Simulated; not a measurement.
# SrFeF2, PBE with spin-orbit coupling: a self-consistent calculation at fixed positions

Program: an electronic-structure code (development build), plane waves with its own PAW datasets. The cell is a known structure type with other elements put in, then strained and with its atoms displaced. It was generated, and needn't be a real material.

## Input

Lengths are in Å, energies in eV and positions fractional. Keys for the starting density, mixing and convergence are left out.

```yaml
crystal:
  lattice:
    - [4.184785, 0.013988, -0.006459]
    - [0.013988, 4.153201, -0.004921]
    - [-0.005623, -0.004285, 3.606294]
  atoms:
    - { symbol: Sr, position: [0.488667, 0.497421, 0.518932] }
    - { symbol: Fe, position: [0.992438, 0.993033, 0.000735], spin: 4, spin_axis: [-0.04959, 0.45831, 0.88741] }
    - { symbol: F, position: [0.498072, 0.995634, 0.996972] }
    - { symbol: F, position: [0.011913, 0.517163, 0.978204] }
kpoints:
  mp_grid: { grid: [4, 4, 5], shift: [0.5, 0.0, 0.0] }
magnetization:
  noncollinear: true
  spin_orbit: true
scf:
  occupations: { method: fermi_dirac }
hamiltonian:
  pseudopotentials: { kind: paw_fr }
  xc: pbe
basis:
  ecutwfc: 420
```

## Result

- Free energy: -9643.3790 eV per cell, -2410.8448 eV per atom (its zero depends on the PAW datasets)
- Energy extrapolated to zero smearing: -9643.3067 eV per cell
- Valence electrons: 40
- k-points at the start of the run: 80
- Spin: spinor wavefunctions
- Total spin moment of the cell: about (-0.1, 2.6, 0.0) μB

Electrons near each atom are the smooth valence density's integral over a sphere (radii in Å: Sr 1.40, Fe 1.40, F 0.96). The spheres may overlap, only waves up to 11 Å⁻¹ are summed, and the values aren't ionic charges. The spin moments are the program's own, under a smooth weight round each atom that overlaps its neighbours', so an atom can show some of a neighbour's spin and they needn't add up to the total.

| Atom | Electrons | Spin moment (x, y, z), μB |
|---|---|---|
| Sr 1 | 8.00 | 0.00, -0.05, 0.00 |
| Fe 2 | 15.51 | -0.13, 2.68, 0.02 |
| F 3 | 6.72 | -0.01, 0.17, 0.00 |
| F 4 | 6.72 | -0.01, 0.20, 0.00 |

Long-wave Fourier components of the smooth valence density, as its integral over the cell times exp(-iG·r), in electrons:

| h k l | d, Å | Re | Im |
|---|---|---|---|
| 1 0 0 | 4.185 | 7.09 | -0.36 |
| 0 1 0 | 4.153 | 7.13 | 1.30 |
| 0 0 1 | 3.606 | 18.4 | 1.53 |
| 1 1 0 | 2.958 | 5.18 | 2.20 |
| 1 -1 0 | 2.938 | 5.10 | 0.22 |
| 1 0 -1 | 2.736 | 14.7 | 0.29 |
| 1 0 1 | 2.728 | 14.8 | 0.40 |
| 0 1 -1 | 2.726 | 14.9 | 2.39 |
| 0 1 1 | 2.720 | 14.8 | 0.09 |
| 1 1 -1 | 2.291 | -2.46 | 1.63 |
| 1 1 1 | 2.283 | -2.71 | 0.88 |
| 1 -1 -1 | 2.278 | -2.60 | 0.17 |
| 1 -1 1 | 2.277 | -2.60 | -0.60 |
| 2 0 0 | 2.092 | 19.7 | 0.69 |

This state isn't known to be the ground state.
